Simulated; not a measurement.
# N8, a composed functional: a self-consistent calculation at fixed positions

Program: an electronic-structure code (development build), plane waves with its own PAW datasets. The cell is strained, with displaced atoms. It was generated, and needn't be a real material.

## Input

Lengths are in Å, energies in eV and positions fractional. Keys for the starting density, mixing and convergence are left out.

```yaml
crystal:
  lattice:
    - [5.77161762, 0.00531634, -0.00128307]
    - [0.00531634, 5.77724532, -0.00033626]
    - [-0.00128307, -0.00033626, 5.77051679]
  atoms:
    - { symbol: "N", position: [0.04806266, 0.06292794, 0.04819946] }
    - { symbol: "N", position: [0.44549983, 0.93633852, 0.54734741] }
    - { symbol: "N", position: [0.57298786, 0.45300393, 0.94808267] }
    - { symbol: "N", position: [0.93828972, 0.55898206, 0.43819769] }
    - { symbol: "N", position: [0.9511599, 0.93285504, 0.93778614] }
    - { symbol: "N", position: [0.55505191, 0.04901993, 0.45209776] }
    - { symbol: "N", position: [0.45311378, 0.55079855, 0.0575902] }
    - { symbol: "N", position: [0.05743037, 0.44291596, 0.54768088] }
kpoints:
  mp_grid: { grid: [3, 3, 3], shift: [0.5, 0.5, 0.5] }
magnetization:
  spin_polarized: false
scf:
  occupations: { method: fermi_dirac }
  lower_state_search: "off"
hamiltonian:
  pseudopotentials: { kind: paw }
  xc:
    exchange: { pbe: { weight: 1.0, kappa: 0.712, mu: 0.1903 } }
    correlation: pbe
basis:
  ecutwfc: 420
```

## Result

- Free energy: -3054.1026 eV per cell, -381.7628 eV per atom (its zero depends on the PAW datasets)
- Energy extrapolated to zero smearing: -3054.1026 eV per cell
- Valence electrons: 40
- k-points at the start of the run: 14
- Spin: not polarised

Electrons near each atom are the smooth valence density's integral over a sphere (radii in Å: N 1.02). The spheres may overlap, only waves up to 11 Å⁻¹ are summed, and the values aren't ionic charges.

| Atom | Electrons |
|---|---|
| N 1 | 5.39 |
| N 2 | 5.67 |
| N 3 | 5.55 |
| N 4 | 5.34 |
| N 5 | 5.39 |
| N 6 | 5.67 |
| N 7 | 5.55 |
| N 8 | 5.34 |

Long-wave Fourier components of the smooth valence density, as its integral over the cell times exp(-iG·r), in electrons:

| h k l | d, Å | Re | Im |
|---|---|---|---|
| 0 1 0 | 5.777 | -0.31 | 0.64 |
| 1 0 0 | 5.772 | 0.14 | 0.81 |
| 0 0 1 | 5.771 | -0.15 | -0.17 |
| 1 1 0 | 4.087 | -0.10 | -0.96 |
| 0 1 -1 | 4.083 | -0.33 | -0.85 |
| 0 1 1 | 4.082 | -0.59 | 0.43 |
| 1 0 -1 | 4.082 | 0.42 | 0.26 |
| 1 0 1 | 4.080 | 0.41 | 0.73 |
| 1 -1 0 | 4.079 | 0.21 | -0.23 |
| 1 1 -1 | 3.336 | 23.1 | -0.76 |
| 1 1 1 | 3.334 | 22.9 | 0.08 |
| 1 -1 -1 | 3.331 | 22.8 | -1.02 |
| 1 -1 1 | 3.331 | 23.1 | -0.46 |
| 0 2 0 | 2.889 | 18.5 | 0.37 |

This state isn't known to be the ground state.
